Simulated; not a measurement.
# Ru4Cl8, r2SCAN: a self-consistent calculation at fixed positions

Program: an electronic-structure code (development build), plane waves with its own PAW datasets. The cell is a known structure type with other elements put in, at an estimated volume. It was generated, and needn't be a real material.

## Input

Lengths are in Å, energies in eV and positions fractional. Keys for the starting density, mixing and convergence are left out.

```yaml
crystal:
  lattice:
    - [6.478455, 0.0, 0.0]
    - [0.0, 6.478455, 0.0]
    - [0.0, 0.0, 6.478455]
  atoms:
    - { symbol: Ru, position: [0.0, 0.0, 0.0] }
    - { symbol: Ru, position: [0.5, 0.0, 0.5] }
    - { symbol: Ru, position: [0.5, 0.5, 0.0] }
    - { symbol: Ru, position: [0.0, 0.5, 0.5] }
    - { symbol: Cl, position: [0.3431, 0.3431, 0.3431] }
    - { symbol: Cl, position: [0.1569, 0.6569, 0.8431] }
    - { symbol: Cl, position: [0.8431, 0.1569, 0.6569] }
    - { symbol: Cl, position: [0.6569, 0.8431, 0.1569] }
    - { symbol: Cl, position: [0.6569, 0.6569, 0.6569] }
    - { symbol: Cl, position: [0.8431, 0.3431, 0.1569] }
    - { symbol: Cl, position: [0.1569, 0.8431, 0.3431] }
    - { symbol: Cl, position: [0.3431, 0.1569, 0.8431] }
kpoints:
  mp_grid: { grid: [3, 3, 3], shift: [0.5, 0.5, 0.5] }
magnetization:
  spin_polarized: false
scf:
  occupations: { method: methfessel_paxton, width: 0.1988 }
  lower_state_search: "off"
hamiltonian:
  pseudopotentials: { kind: paw }
  xc: r2scan
basis:
  ecutwfc: 500
```

## Result

- Free energy: -32232.6765 eV per cell, -2686.0564 eV per atom (its zero depends on the PAW datasets)
- Energy extrapolated to zero smearing: -32232.6893 eV per cell
- Valence electrons: 120
- k-points at the start of the run: 4
- Spin: not polarised

Electrons near each atom are the smooth valence density's integral over a sphere (radii in Å: Ru 1.40, Cl 1.28). The spheres may overlap, only waves up to 11 Å⁻¹ are summed, and the values aren't ionic charges.

| Atom | Electrons |
|---|---|
| Ru 1 | 14.52 |
| Ru 2 | 14.52 |
| Ru 3 | 14.52 |
| Ru 4 | 14.52 |
| Cl 5 | 6.16 |
| Cl 6 | 6.16 |
| Cl 7 | 6.16 |
| Cl 8 | 6.16 |
| Cl 9 | 6.16 |
| Cl 10 | 6.16 |
| Cl 11 | 6.16 |
| Cl 12 | 6.16 |

Long-wave Fourier components of the smooth valence density, as its integral over the cell times exp(-iG·r), in electrons:

| h k l | d, Å | Re | Im |
|---|---|---|---|
| 1 1 1 | 3.740 | 38.8 | 0.00 |
| 1 1 -1 | 3.740 | 38.8 | 0.00 |
| 1 -1 1 | 3.740 | 38.8 | 0.00 |
| 1 -1 -1 | 3.740 | 38.8 | 0.00 |
| 0 0 2 | 3.239 | 28.9 | 0.00 |
| 0 2 0 | 3.239 | 28.9 | 0.00 |
| 2 0 0 | 3.239 | 28.9 | 0.00 |
| 0 2 1 | 2.897 | 20.0 | 0.00 |
| 0 2 -1 | 2.897 | -20.0 | 0.00 |
| 1 0 2 | 2.897 | 20.0 | 0.00 |
| 1 0 -2 | 2.897 | -20.0 | 0.00 |
| 2 1 0 | 2.897 | 20.0 | 0.00 |
| 2 -1 0 | 2.897 | -20.0 | 0.00 |
| 1 1 2 | 2.645 | -9.50 | 0.00 |

This state isn't known to be the ground state.
